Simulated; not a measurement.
# PdO2Ag2, a composed functional: a self-consistent calculation at fixed positions

Program: an electronic-structure code (development build), plane waves with its own PAW datasets. The cell matches entry 1509691 of the Crystallography Open Database, at 1.041 times its volume per atom.

## Input

Lengths are in Å, energies in eV and positions fractional. Keys for the starting density, mixing and convergence are left out.

```yaml
crystal:
  lattice:
    - [0.0, 3.048167, 0.0]
    - [4.616007, 0.0, 0.0]
    - [2.308004, 1.524084, -5.014868]
  atoms:
    - { symbol: Pd, position: [0.0, 0.0, 0.0], spin: 1.0 }
    - { symbol: O, position: [0.3627, 0.8627, 0.2746] }
    - { symbol: O, position: [0.6373, 0.1373, 0.7254] }
    - { symbol: Ag, position: [0.35758, 0.35758, 0.28484] }
    - { symbol: Ag, position: [0.64242, 0.64242, 0.71516] }
kpoints:
  mp_grid: { grid: [4, 3, 2], shift: [0, 0, 0] }
magnetization:
  spin_polarized: true
scf:
  occupations: { method: fermi_dirac }
hamiltonian:
  pseudopotentials: { kind: paw }
  xc:
    exchange: pbe
    correlation: pbe
    exx: { coeff: 0.114, omega: 0.259 }
basis:
  ecutwfc: 420
```

## Result

The hybrid ran on the mesh above. Its free energy and density were then corrected to a 6×4×4 mesh, by adding the change that a PBE run showed between the two meshes.

- Free energy: -23288.5697 eV per cell, -4657.7139 eV per atom (its zero depends on the PAW datasets)
- Valence electrons: 68
- Spin: collinear, with every site's spin moment under 0.01 μB

Electrons near each atom are the smooth valence density's integral over a sphere (radii in Å: Pd 1.40, O 0.95, Ag 1.40). The spheres may overlap, only waves up to 11 Å⁻¹ are summed, and the values aren't ionic charges.

| Atom | Electrons |
|---|---|
| Pd 1 | 17.52 |
| O 2 | 5.59 |
| O 3 | 5.59 |
| Ag 4 | 17.93 |
| Ag 5 | 17.93 |

Long-wave Fourier components of the smooth valence density, as its integral over the cell times exp(-iG·r), in electrons:

| h k l | d, Å | Re | Im |
|---|---|---|---|
| 0 0 1 | 5.015 | 6.47 | 0.00 |
| 0 1 0 | 4.193 | 1.76 | 0.00 |
| 0 1 1 | 4.193 | 1.76 | 0.00 |
| 1 0 1 | 2.917 | -9.78 | 0.00 |
| 1 0 0 | 2.917 | -9.78 | 0.00 |
| 0 1 2 | 2.708 | 24.5 | 0.00 |
| 0 1 -1 | 2.708 | 24.5 | 0.00 |
| 1 1 1 | 2.544 | 24.3 | 0.00 |
| 1 -1 0 | 2.544 | 24.3 | 0.00 |
| 0 0 2 | 2.507 | -17.2 | 0.00 |
| 0 2 1 | 2.308 | 36.1 | 0.00 |
| 1 -1 1 | 2.268 | 5.67 | 0.00 |
| 1 -1 -1 | 2.268 | 5.67 | 0.00 |
| 1 1 0 | 2.268 | 5.67 | 0.00 |

This state isn't known to be the ground state.
